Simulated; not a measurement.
# As8Nb10Pd8, PBE: a self-consistent calculation at fixed positions

Program: an electronic-structure code (development build), plane waves with its own PAW datasets. The cell is strained, with displaced atoms. It was generated, and needn't be a real material.

## Input

Lengths are in Å, energies in eV and positions fractional. Keys for the starting density, mixing and convergence are left out.

```yaml
crystal:
  lattice:
    - [0.248251, 0.03956, 7.733985]
    - [5.38389, -5.226103, 2.077412]
    - [5.480353, 5.342346, 2.131975]
  atoms:
    - { symbol: As, position: [0.500036, 0.819487, 0.329212] }
    - { symbol: As, position: [0.954947, 0.77805, 0.290828] }
    - { symbol: As, position: [0.072137, 0.69127, 0.843719] }
    - { symbol: As, position: [0.674042, 0.653164, 0.798194] }
    - { symbol: As, position: [0.055713, 0.19831, 0.679169] }
    - { symbol: As, position: [0.528919, 0.200622, 0.683969] }
    - { symbol: As, position: [0.392223, 0.287992, 0.14461] }
    - { symbol: As, position: [0.919839, 0.308832, 0.175551] }
    - { symbol: Nb, position: [0.341559, 0.951154, 0.675302] }
    - { symbol: Nb, position: [0.861628, 0.91421, 0.678752] }
    - { symbol: Nb, position: [0.174608, 0.323671, 0.91071] }
    - { symbol: Nb, position: [0.697456, 0.297297, 0.941445] }
    - { symbol: Nb, position: [0.161221, 0.118122, 0.298313] }
    - { symbol: Nb, position: [0.670732, 0.066256, 0.34621] }
    - { symbol: Nb, position: [0.311995, 0.668995, 0.075592] }
    - { symbol: Nb, position: [0.846167, 0.674897, 0.086672] }
    - { symbol: Pd, position: [0.299684, 0.274777, 0.570307] }
    - { symbol: Pd, position: [0.796198, 0.270542, 0.516743] }
    - { symbol: Pd, position: [0.020194, 0.49918, 0.297272] }
    - { symbol: Pd, position: [0.585417, 0.489034, 0.276307] }
    - { symbol: Pd, position: [0.187421, 0.724249, 0.479613] }
    - { symbol: Pd, position: [0.69423, 0.744562, 0.532377] }
    - { symbol: Pd, position: [0.47808, 0.555842, 0.679889] }
    - { symbol: Pd, position: [0.944032, 0.530285, 0.709464] }
    - { symbol: Nb, position: [0.00062, 0.991092, 0.988628] }
    - { symbol: Nb, position: [0.494017, 0.991618, 0.031093] }
kpoints:
  mp_grid: { grid: [3, 3, 3], shift: [0.5, 0.5, 0.5] }
magnetization:
  spin_polarized: false
scf:
  occupations: { method: cold, width: 0.116 }
  lower_state_search: "off"
hamiltonian:
  pseudopotentials: { kind: paw }
  xc: pbe
basis:
  ecutwfc: 420
```

## Result

- Free energy: -140152.3879 eV per cell, -5390.4765 eV per atom (its zero depends on the PAW datasets)
- Energy extrapolated to zero smearing: -140152.3902 eV per cell
- Valence electrons: 394
- k-points at the start of the run: 14
- Spin: not polarised

Electrons near each atom are the smooth valence density's integral over a sphere (radii in Å: As 1.40, Nb 1.40, Pd 1.40). The spheres may overlap, only waves up to 11 Å⁻¹ are summed, and the values aren't ionic charges.

| Atom | Electrons |
|---|---|
| As 1 | 14.45 |
| As 2 | 15.16 |
| As 3 | 14.89 |
| As 4 | 15.55 |
| As 5 | 15.05 |
| As 6 | 14.85 |
| As 7 | 14.58 |
| As 8 | 14.86 |
| Nb 9 | 11.36 |
| Nb 10 | 11.32 |
| Nb 11 | 11.46 |
| Nb 12 | 11.25 |
| Nb 13 | 11.40 |
| Nb 14 | 11.28 |
| Nb 15 | 11.06 |
| Nb 16 | 11.84 |
| Pd 17 | 18.17 |
| Pd 18 | 17.61 |
| Pd 19 | 17.98 |
| Pd 20 | 17.37 |
| Pd 21 | 17.33 |
| Pd 22 | 18.08 |
| Pd 23 | 17.46 |
| Pd 24 | 18.18 |
| Nb 25 | 11.36 |
| Nb 26 | 11.37 |

Long-wave Fourier components of the smooth valence density, as its integral over the cell times exp(-iG·r), in electrons:

| h k l | d, Å | Re | Im |
|---|---|---|---|
| 0 0 1 | 7.593 | -35.2 | 7.80 |
| 0 1 0 | 7.461 | -33.9 | 2.75 |
| 1 0 0 | 7.122 | 13.3 | 14.5 |
| 1 0 1 | 6.115 | 12.3 | -8.78 |
| 1 1 0 | 6.028 | -24.7 | -3.74 |
| 1 1 1 | 5.421 | 1.69 | 3.89 |
| 0 1 1 | 5.361 | 0.39 | -6.44 |
| 0 1 -1 | 5.283 | -3.71 | -4.05 |
| 1 0 -1 | 4.595 | 7.36 | -4.83 |
| 1 -1 0 | 4.572 | 3.14 | -15.7 |
| 1 -1 1 | 4.249 | 5.52 | 7.60 |
| 1 1 -1 | 4.237 | 1.89 | 10.4 |
| 1 0 2 | 3.822 | -17.7 | 9.99 |
| 0 0 2 | 3.797 | -36.7 | -29.6 |

This state isn't known to be the ground state.
